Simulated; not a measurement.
# HgTiO3, PBE0: a self-consistent calculation at fixed positions

Program: an electronic-structure code (development build), plane waves with its own PAW datasets. The cell is a known structure type with other elements put in, at an estimated volume. It was generated, and needn't be a real material.

## Input

Lengths are in Å, energies in eV and positions fractional. Keys for the starting density, mixing and convergence are left out.

```yaml
crystal:
  lattice:
    - [3.78701243, 0.0, 0.0]
    - [0.0, 3.78701243, 0.0]
    - [0.0, 0.0, 4.05536027]
  atoms:
    - { symbol: Hg, position: [0.0, 0.0, 0.0] }
    - { symbol: Ti, position: [0.5, 0.5, 0.54], spin: 1.0 }
    - { symbol: O, position: [0.5, 0.5, 0.118] }
    - { symbol: O, position: [0.5, 0.0, 0.621] }
    - { symbol: O, position: [0.0, 0.5, 0.621] }
kpoints:
  mp_grid: { grid: [3, 3, 3], shift: [0, 0, 0] }
magnetization:
  spin_polarized: true
scf:
  occupations: { method: fermi_dirac }
hamiltonian:
  pseudopotentials: { kind: paw }
  xc: pbe0
basis:
  ecutwfc: 420
```

## Result

The hybrid ran on the mesh above. Its free energy and density were then corrected to a 5×5×5 mesh, by adding the change that a PBE run showed between the two meshes.

- Free energy: -18016.2822 eV per cell, -3603.2564 eV per atom (its zero depends on the PAW datasets)
- Valence electrons: 50
- k-points at the start of the run: 6
- Spin: collinear, with every site's spin moment under 0.01 μB

Electrons near each atom are the smooth valence density's integral over a sphere (radii in Å: Hg 1.40, Ti 1.40, O 0.95). The spheres may overlap, only waves up to 11 Å⁻¹ are summed, and the values aren't ionic charges.

| Atom | Electrons |
|---|---|
| Hg 1 | 18.25 |
| Ti 2 | 12.50 |
| O 3 | 5.77 |
| O 4 | 5.79 |
| O 5 | 5.79 |

Long-wave Fourier components of the smooth valence density, as its integral over the cell times exp(-iG·r), in electrons:

| h k l | d, Å | Re | Im |
|---|---|---|---|
| 0 0 1 | 4.055 | 2.96 | 5.84 |
| 0 1 0 | 3.787 | 1.16 | 0.00 |
| 1 0 0 | 3.787 | 1.16 | 0.00 |
| 0 1 1 | 2.768 | 15.0 | 1.29 |
| 0 1 -1 | 2.768 | 15.0 | -1.29 |
| 1 0 1 | 2.768 | 15.0 | 1.29 |
| 1 0 -1 | 2.768 | 15.0 | -1.29 |
| 1 1 0 | 2.678 | 13.5 | 0.00 |
| 1 -1 0 | 2.678 | 13.5 | 0.00 |
| 1 1 1 | 2.235 | 11.6 | -5.88 |
| 1 1 -1 | 2.235 | 11.6 | 5.88 |
| 1 -1 1 | 2.235 | 11.6 | -5.88 |
| 1 -1 -1 | 2.235 | 11.6 | 5.88 |
| 0 0 2 | 2.028 | 12.8 | -11.7 |

This state isn't known to be the ground state. A hybrid can settle in a wrong state on a partly filled d or f shell, so these values are doubtful.
